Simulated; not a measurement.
# Cr8Ta4, PBE: a self-consistent calculation at fixed positions

Program: an electronic-structure code (development build), plane waves with its own PAW datasets. The cell is strained, with displaced atoms. It was generated, and needn't be a real material.

## Input

Lengths are in Å, energies in eV and positions fractional. Keys for the starting density, mixing and convergence are left out.

```yaml
crystal:
  lattice:
    - [4.956309, 0.023883, 0.02925]
    - [-2.457471, 4.276769, -0.024739]
    - [0.047881, -0.019118, 8.137344]
  atoms:
    - { symbol: Cr, position: [0.859002, 0.691005, 0.25427] }
    - { symbol: Cr, position: [0.19322, 0.850882, 0.745588] }
    - { symbol: Cr, position: [0.357493, 0.163046, 0.245081] }
    - { symbol: Cr, position: [0.154479, 0.331756, 0.736445] }
    - { symbol: Cr, position: [0.855699, 0.16035, 0.242176] }
    - { symbol: Cr, position: [0.674201, 0.856956, 0.746247] }
    - { symbol: Ta, position: [0.31809, 0.674836, 0.06273] }
    - { symbol: Ta, position: [0.653346, 0.330359, 0.560261] }
    - { symbol: Ta, position: [0.331095, 0.643678, 0.442467] }
    - { symbol: Ta, position: [0.674055, 0.32613, 0.934145] }
    - { symbol: Cr, position: [0.011007, 0.01455, 0.005079] }
    - { symbol: Cr, position: [0.000664, 0.011168, 0.490634] }
kpoints:
  mp_grid: { grid: [4, 4, 3], shift: [0.0, 0.0, 0.0] }
magnetization:
  spin_polarized: false
scf:
  occupations: { method: fermi_dirac }
  lower_state_search: "off"
hamiltonian:
  pseudopotentials: { kind: paw }
  xc: pbe
basis:
  ecutwfc: 420
```

## Result

- Free energy: -66751.4979 eV per cell, -5562.6248 eV per atom (its zero depends on the PAW datasets)
- Energy extrapolated to zero smearing: -66751.3009 eV per cell
- Valence electrons: 164
- k-points at the start of the run: 26
- Spin: not polarised

Electrons near each atom are the smooth valence density's integral over a sphere (radii in Å: Cr 1.40, Ta 1.40). The spheres may overlap, only waves up to 11 Å⁻¹ are summed, and the values aren't ionic charges.

| Atom | Electrons |
|---|---|
| Cr 1 | 13.93 |
| Cr 2 | 13.84 |
| Cr 3 | 13.87 |
| Cr 4 | 13.89 |
| Cr 5 | 13.99 |
| Cr 6 | 13.86 |
| Ta 7 | 11.15 |
| Ta 8 | 11.17 |
| Ta 9 | 11.18 |
| Ta 10 | 11.13 |
| Cr 11 | 13.88 |
| Cr 12 | 13.95 |

Long-wave Fourier components of the smooth valence density, as its integral over the cell times exp(-iG·r), in electrons:

| h k l | d, Å | Re | Im |
|---|---|---|---|
| 0 0 1 | 8.137 | -1.38 | -0.83 |
| 1 0 0 | 4.309 | 17.4 | -2.57 |
| 0 1 0 | 4.288 | 20.4 | -3.22 |
| 1 -1 0 | 4.273 | 13.4 | 2.14 |
| 0 0 2 | 4.068 | -19.2 | -3.61 |
| 1 0 1 | 3.821 | 7.77 | -3.10 |
| 1 -1 1 | 3.803 | -12.4 | -4.60 |
| 0 1 -1 | 3.801 | 7.55 | 0.23 |
| 1 0 -1 | 3.796 | -5.87 | 3.63 |
| 0 1 1 | 3.786 | -3.06 | -0.50 |
| 1 -1 -1 | 3.764 | 5.79 | 1.98 |
| 1 0 2 | 2.970 | -2.92 | -0.66 |
| 1 -1 2 | 2.965 | 3.54 | 0.93 |
| 0 1 -2 | 2.959 | -2.77 | -0.42 |

This state isn't known to be the ground state.
